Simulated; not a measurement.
# B2Os3Lu, r2SCAN: a self-consistent calculation at fixed positions

Program: an electronic-structure code (development build), plane waves with its own PAW datasets. The cell matches entry 1510750 of the Crystallography Open Database, at 0.996 times its volume per atom.

## Input

Lengths are in Å, energies in eV and positions fractional. Keys for the starting density, mixing and convergence are left out.

```yaml
crystal:
  lattice:
    - [5.44778176, 0.0, 0.0]
    - [-2.72389088, 4.71791882, 0.0]
    - [0.0, 0.0, 3.05994561]
  atoms:
    - { symbol: B, position: [0.3333, 0.6667, 0.0] }
    - { symbol: B, position: [0.6666, 0.3333, 0.0] }
    - { symbol: Os, position: [0.5, 0.0, 0.5] }
    - { symbol: Os, position: [0.5, 0.5, 0.5] }
    - { symbol: Os, position: [0.0, 0.5, 0.5] }
    - { symbol: Lu, position: [0.0, 0.0, 0.0] }
kpoints:
  mp_grid: { grid: [4, 4, 6], shift: [0.0, 0.0, 0.5] }
magnetization:
  spin_polarized: false
scf:
  occupations: { method: fermi_dirac }
  lower_state_search: "off"
hamiltonian:
  pseudopotentials: { kind: paw }
  xc: r2scan
basis:
  ecutwfc: 500
```

## Result

- Free energy: -49251.9148 eV per cell, -8208.6525 eV per atom (its zero depends on the PAW datasets)
- Energy extrapolated to zero smearing: -49251.8551 eV per cell
- Valence electrons: 79
- k-points at the start of the run: 21
- Spin: not polarised

Electrons near each atom are the smooth valence density's integral over a sphere (radii in Å: B 1.15, Os 1.40, Lu 1.40). The spheres may overlap, only waves up to 11 Å⁻¹ are summed, and the values aren't ionic charges.

| Atom | Electrons |
|---|---|
| B 1 | 3.34 |
| B 2 | 3.34 |
| Os 3 | 15.28 |
| Os 4 | 15.28 |
| Os 5 | 15.28 |
| Lu 6 | 22.94 |

Long-wave Fourier components of the smooth valence density, as its integral over the cell times exp(-iG·r), in electrons:

| h k l | d, Å | Re | Im |
|---|---|---|---|
| 0 1 0 | 4.718 | 6.25 | 0.00 |
| 1 0 0 | 4.718 | 6.25 | 0.00 |
| 1 -1 0 | 4.718 | 6.25 | 0.00 |
| 0 0 1 | 3.060 | -7.58 | 0.00 |
| 1 1 0 | 2.724 | 10.1 | 0.00 |
| 1 -2 0 | 2.724 | 10.1 | 0.00 |
| 2 -1 0 | 2.724 | 10.1 | 0.00 |
| 0 1 1 | 2.567 | 22.0 | 0.00 |
| 0 1 -1 | 2.567 | 22.0 | 0.00 |
| 1 0 1 | 2.567 | 22.0 | 0.00 |
| 1 0 -1 | 2.567 | 22.0 | 0.00 |
| 1 -1 1 | 2.567 | 22.0 | 0.00 |
| 1 -1 -1 | 2.567 | 22.0 | 0.00 |
| 0 2 0 | 2.359 | 33.8 | 0.00 |

This state isn't known to be the ground state.
